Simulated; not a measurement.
# O6Cr2, r2SCAN: a self-consistent calculation at fixed positions

Program: an electronic-structure code (development build), plane waves with its own PAW datasets. The cell is strained, with displaced atoms. It was generated, and needn't be a real material.

## Input

Lengths are in Å, energies in eV and positions fractional. Keys for the starting density, mixing and convergence are left out.

```yaml
crystal:
  lattice:
    - [2.35198979, 4.35341973, 0.12149489]
    - [2.42922065, -4.39664266, -0.03291768]
    - [-0.10622238, -0.10363345, -5.82805197]
  atoms:
    - { symbol: O, position: [0.13713708, 0.45495645, 0.74703215] }
    - { symbol: O, position: [0.47596207, 0.15494908, 0.25838934] }
    - { symbol: Cr, position: [0.88546872, 0.08376657, 0.74807077] }
    - { symbol: Cr, position: [0.09484779, 0.8962256, 0.24280203] }
    - { symbol: O, position: [0.88168718, 0.87831097, 0.99640523] }
    - { symbol: O, position: [0.86807872, 0.88300495, 0.49316576] }
    - { symbol: O, position: [0.65719953, 0.20611499, 0.74760988] }
    - { symbol: O, position: [0.21030416, 0.65984374, 0.24199639] }
kpoints:
  mp_grid: { grid: [4, 4, 3], shift: [0.5, 0.0, 0.5] }
magnetization:
  spin_polarized: false
scf:
  occupations: { method: fermi_dirac }
  lower_state_search: "off"
hamiltonian:
  pseudopotentials: { kind: paw }
  xc: r2scan
basis:
  ecutwfc: 500
```

## Result

- Free energy: -10171.0047 eV per cell, -1271.3756 eV per atom (its zero depends on the PAW datasets)
- Energy extrapolated to zero smearing: -10171.0034 eV per cell
- Valence electrons: 64
- k-points at the start of the run: 24
- Spin: not polarised

Electrons near each atom are the smooth valence density's integral over a sphere (radii in Å: O 0.95, Cr 1.40). The spheres may overlap, only waves up to 11 Å⁻¹ are summed, and the values aren't ionic charges.

| Atom | Electrons |
|---|---|
| O 1 | 5.66 |
| O 2 | 5.62 |
| Cr 3 | 16.52 |
| Cr 4 | 16.27 |
| O 5 | 5.78 |
| O 6 | 5.68 |
| O 7 | 5.72 |
| O 8 | 5.67 |

Long-wave Fourier components of the smooth valence density, as the integral over the cell of the density times exp(-iG·r), in electrons:

| h k l | d, Å | Re | Im |
|---|---|---|---|
| 0 0 1 | 5.822 | 0.17 | -0.09 |
| 1 -1 0 | 4.372 | 3.11 | 0.47 |
| 0 1 0 | 4.227 | 22.1 | 1.87 |
| 1 0 0 | 4.160 | 20.9 | 2.99 |
| 1 -1 -1 | 3.558 | 24.9 | -0.87 |
| 1 0 -1 | 3.467 | 18.6 | -4.07 |
| 0 1 -1 | 3.446 | -17.1 | 3.75 |
| 1 -1 1 | 3.438 | -24.3 | -0.87 |
| 0 1 1 | 3.395 | 16.8 | -1.86 |
| 1 0 1 | 3.308 | -16.4 | 2.40 |
| 0 0 2 | 2.911 | -26.3 | -0.74 |
| 1 -2 0 | 2.510 | 6.96 | -13.2 |
| 2 -1 0 | 2.468 | 5.65 | 13.6 |
| 1 -1 -2 | 2.464 | 13.1 | -0.38 |

This state isn't known to be the ground state. Spin polarisation was switched off, and a magnetic state may lie much lower.
